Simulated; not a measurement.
# Br2Cu3S2O2, B3LYP: a self-consistent calculation at fixed positions

Program: an electronic-structure code (development build), plane waves with its own PAW datasets. The cell is a known structure type with other elements put in, at an estimated volume. It was generated, and needn't be a real material.

## Input

Lengths are in Å, energies in eV and positions fractional. Keys for the starting density, mixing and convergence are left out.

```yaml
crystal:
  lattice:
    - [0.0, 3.955548, 0.0]
    - [3.955548, 0.0, 0.0]
    - [1.977774, 1.977774, -9.191352]
  atoms:
    - { symbol: Br, position: [0.5921, 0.5921, 0.8158] }
    - { symbol: Br, position: [0.4079, 0.4079, 0.1842] }
    - { symbol: Cu, position: [0.0, 0.0, 0.0] }
    - { symbol: S, position: [0.171, 0.171, 0.658] }
    - { symbol: S, position: [0.829, 0.829, 0.342] }
    - { symbol: Cu, position: [0.25, 0.75, 0.5] }
    - { symbol: Cu, position: [0.75, 0.25, 0.5] }
    - { symbol: O, position: [0.0, 0.5, 0.0] }
    - { symbol: O, position: [0.5, 0.0, 0.0] }
kpoints:
  mp_grid: { grid: [3, 3, 1], shift: [0, 0, 0] }
magnetization:
  spin_polarized: false
scf:
  occupations: { method: fermi_dirac }
hamiltonian:
  pseudopotentials: { kind: paw }
  xc: b3lyp
basis:
  ecutwfc: 420
```

## Result

The hybrid ran on the mesh above. Its free energy and density were then corrected to a 5×5×2 mesh, by adding the change that a BLYP run showed between the two meshes.

- Free energy: -28426.8418 eV per cell, -3158.5380 eV per atom (its zero depends on the PAW datasets)
- Valence electrons: 95
- k-points at the start of the run: 4
- Spin: not polarised

Electrons near each atom are the smooth valence density's integral over a sphere (radii in Å: Br 1.40, Cu 1.40, S 1.32, O 0.95). The spheres may overlap, only waves up to 11 Å⁻¹ are summed, and the values aren't ionic charges.

| Atom | Electrons |
|---|---|
| Br 1 | 5.80 |
| Br 2 | 5.80 |
| Cu 3 | 18.78 |
| S 4 | 5.21 |
| S 5 | 5.21 |
| Cu 6 | 18.43 |
| Cu 7 | 18.43 |
| O 8 | 5.48 |
| O 9 | 5.48 |

Long-wave Fourier components of the smooth valence density, as its integral over the cell times exp(-iG·r), in electrons:

| h k l | d, Å | Re | Im |
|---|---|---|---|
| 0 0 1 | 9.191 | -7.61 | 0.00 |
| 0 0 2 | 4.596 | 50.9 | 0.00 |
| 0 1 0 | 3.867 | 12.6 | 0.00 |
| 0 1 1 | 3.867 | 12.6 | 0.00 |
| 1 0 0 | 3.867 | 12.6 | 0.00 |
| 1 0 1 | 3.867 | 12.6 | 0.00 |
| 0 1 2 | 3.323 | 10.2 | 0.00 |
| 0 1 -1 | 3.323 | 10.2 | 0.00 |
| 1 0 2 | 3.323 | 10.2 | 0.00 |
| 1 0 -1 | 3.323 | 10.2 | 0.00 |
| 0 0 3 | 3.064 | -6.16 | 0.00 |
| 1 1 1 | 2.797 | -13.2 | 0.00 |
| 1 -1 0 | 2.797 | -13.3 | 0.00 |
| 0 1 3 | 2.693 | 20.7 | 0.00 |

This state isn't known to be the ground state.
